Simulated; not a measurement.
# Sm6Ge10, a composed functional: a self-consistent calculation at fixed positions

Program: an electronic-structure code (development build), plane waves with its own PAW datasets. The cell is strained, with displaced atoms. It was generated, and needn't be a real material.

## Input

Lengths are in Å, energies in eV and positions fractional. Keys for the starting density, mixing and convergence are left out.

```yaml
crystal:
  lattice:
    - [7.06764, -0.074824, -0.057524]
    - [-3.598619, 5.918567, -0.009326]
    - [-0.070545, -0.053936, 8.468109]
  atoms:
    - { symbol: Sm, position: [0.324065, 0.004904, 0.024432] }
    - { symbol: Sm, position: [0.730718, 0.726066, 0.523254] }
    - { symbol: Sm, position: [0.013774, 0.338798, 0.000482] }
    - { symbol: Sm, position: [0.32088, 0.034796, 0.525205] }
    - { symbol: Sm, position: [0.66484, 0.653557, 0.044554] }
    - { symbol: Sm, position: [0.969399, 0.336423, 0.513852] }
    - { symbol: Ge, position: [0.351435, 0.295081, 0.26407] }
    - { symbol: Ge, position: [0.933912, 0.597434, 0.220873] }
    - { symbol: Ge, position: [0.659109, 0.030705, 0.29408] }
    - { symbol: Ge, position: [0.368811, 0.425506, 0.778999] }
    - { symbol: Ge, position: [0.635937, 0.964978, 0.774876] }
    - { symbol: Ge, position: [0.152057, 0.730928, 0.7322] }
    - { symbol: Ge, position: [0.356237, 0.680141, 0.298441] }
    - { symbol: Ge, position: [0.619855, 0.32658, 0.736601] }
    - { symbol: Ge, position: [0.025034, 0.022767, 0.250935] }
    - { symbol: Ge, position: [0.038392, 0.040526, 0.735139] }
kpoints:
  mp_grid: { grid: [3, 3, 2], shift: [0.5, 0.5, 0.0] }
magnetization:
  spin_polarized: false
scf:
  occupations: { method: fermi_dirac, width: 0.047 }
  lower_state_search: "off"
hamiltonian:
  pseudopotentials: { kind: paw }
  xc:
    exchange: { pbe: { weight: 1.0, kappa: 0.926, mu: 0.2797 } }
    correlation: pbe
basis:
  ecutwfc: 420
```

## Result

- Free energy: -93117.7182 eV per cell, -5819.8574 eV per atom (its zero depends on the PAW datasets)
- Energy extrapolated to zero smearing: -93117.4577 eV per cell
- Valence electrons: 236
- k-points at the start of the run: 10
- Spin: not polarised

Electrons near each atom are the smooth valence density's integral over a sphere (radii in Å: Sm 1.40, Ge 1.40). The spheres may overlap, only waves up to 11 Å⁻¹ are summed, and the values aren't ionic charges.

| Atom | Electrons |
|---|---|
| Sm 1 | 13.76 |
| Sm 2 | 13.79 |
| Sm 3 | 13.71 |
| Sm 4 | 14.03 |
| Sm 5 | 13.82 |
| Sm 6 | 13.76 |
| Ge 7 | 13.44 |
| Ge 8 | 13.03 |
| Ge 9 | 13.18 |
| Ge 10 | 13.22 |
| Ge 11 | 12.96 |
| Ge 12 | 13.06 |
| Ge 13 | 13.13 |
| Ge 14 | 13.27 |
| Ge 15 | 13.48 |
| Ge 16 | 13.25 |

Long-wave Fourier components of the smooth valence density, as its integral over the cell times exp(-iG·r), in electrons:

| h k l | d, Å | Re | Im |
|---|---|---|---|
| 0 0 1 | 8.467 | -6.17 | 0.23 |
| 1 -1 0 | 6.115 | 10.5 | -2.21 |
| 1 0 0 | 5.999 | 1.58 | -8.60 |
| 0 1 0 | 5.880 | 14.3 | -4.30 |
| 1 -1 -1 | 4.976 | -2.79 | 1.47 |
| 1 0 -1 | 4.944 | -1.04 | 2.78 |
| 1 -1 1 | 4.940 | 8.96 | -3.20 |
| 0 1 -1 | 4.859 | -17.1 | -2.51 |
| 1 0 1 | 4.848 | -2.57 | -8.56 |
| 0 1 1 | 4.800 | -0.27 | 0.41 |
| 0 0 2 | 4.233 | -42.6 | -6.86 |
| 2 -1 0 | 3.533 | -21.0 | 5.73 |
| 1 0 -2 | 3.493 | 3.18 | 23.2 |
| 1 -1 -2 | 3.493 | 16.6 | 3.23 |

This state isn't known to be the ground state.
